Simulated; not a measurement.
# SbF6NaP, HSE06: a self-consistent calculation at fixed positions

Program: an electronic-structure code (development build), plane waves with its own PAW datasets. The cell is a crystal's, with a point defect. It was generated, and needn't be a real material.

## Input

Lengths are in Å, energies in eV and positions fractional. Keys for the starting density, mixing and convergence are left out.

```yaml
crystal:
  lattice:
    - [-0.0397, 4.372407, 4.319924]
    - [4.173257, 0.060055, 4.220169]
    - [4.179676, 4.279072, 0.053636]
  atoms:
    - { symbol: Sb, position: [0.995957, 0.047107, 0.997505] }
    - { symbol: F, position: [0.76162, 0.22701, 0.256995] }
    - { symbol: F, position: [0.214148, 0.809004, 0.225347] }
    - { symbol: F, position: [0.200791, 0.794744, 0.769143] }
    - { symbol: F, position: [0.80169, 0.198905, 0.823616] }
    - { symbol: F, position: [0.210018, 0.266746, 0.777612] }
    - { symbol: F, position: [0.797775, 0.739639, 0.250044] }
    - { symbol: Na, position: [0.497361, 0.477029, 0.51313] }
    - { symbol: P, position: [0.725733, 0.703745, 0.76736] }
kpoints:
  mp_grid: { grid: [2, 2, 2], shift: [0, 0, 0] }
magnetization:
  spin_polarized: false
scf:
  occupations: { method: fermi_dirac }
hamiltonian:
  pseudopotentials: { kind: paw }
  xc: hse06
total_charge: -1
basis:
  ecutwfc: 420
```

## Result

The hybrid ran on the mesh above. Its free energy and density were then corrected to a 4×4×4 mesh, by adding the change that a PBE run showed between the two meshes.

- Free energy: -13570.7248 eV per cell, -1507.8583 eV per atom (its zero depends on the PAW datasets)
- Valence electrons: 72
- k-points at the start of the run: 8
- Spin: not polarised

Electrons near each atom are the smooth valence density's integral over a sphere (radii in Å: Sb 1.40, F 0.96, Na 1.40, P 1.39). The spheres may overlap, only waves up to 11 Å⁻¹ are summed, and the values aren't ionic charges.

| Atom | Electrons |
|---|---|
| Sb 1 | 15.12 |
| F 2 | 6.83 |
| F 3 | 6.78 |
| F 4 | 6.75 |
| F 5 | 7.05 |
| F 6 | 6.84 |
| F 7 | 6.72 |
| Na 8 | 8.39 |
| P 9 | 4.06 |

Long-wave Fourier components of the smooth valence density, as its integral over the cell times exp(-iG·r), in electrons:

| h k l | d, Å | Re | Im |
|---|---|---|---|
| 1 0 0 | 4.990 | 12.8 | 3.73 |
| 1 1 1 | 4.928 | 9.63 | -7.74 |
| 0 0 1 | 4.848 | 9.61 | 3.61 |
| 0 1 0 | 4.837 | 8.35 | -1.18 |
| 1 0 1 | 4.293 | 29.5 | 0.96 |
| 1 1 0 | 4.241 | 27.5 | -2.69 |
| 0 1 1 | 4.196 | 27.0 | -4.67 |
| 2 1 1 | 3.073 | 8.34 | 4.71 |
| 1 -1 0 | 3.012 | 7.80 | -0.06 |
| 1 0 -1 | 2.999 | 7.11 | -0.40 |
| 1 1 2 | 2.990 | 8.13 | 0.72 |
| 1 2 1 | 2.967 | 4.08 | -2.16 |
| 0 1 -1 | 2.965 | 7.34 | -2.24 |
| 2 0 1 | 2.615 | 2.09 | 1.55 |

This state isn't known to be the ground state.
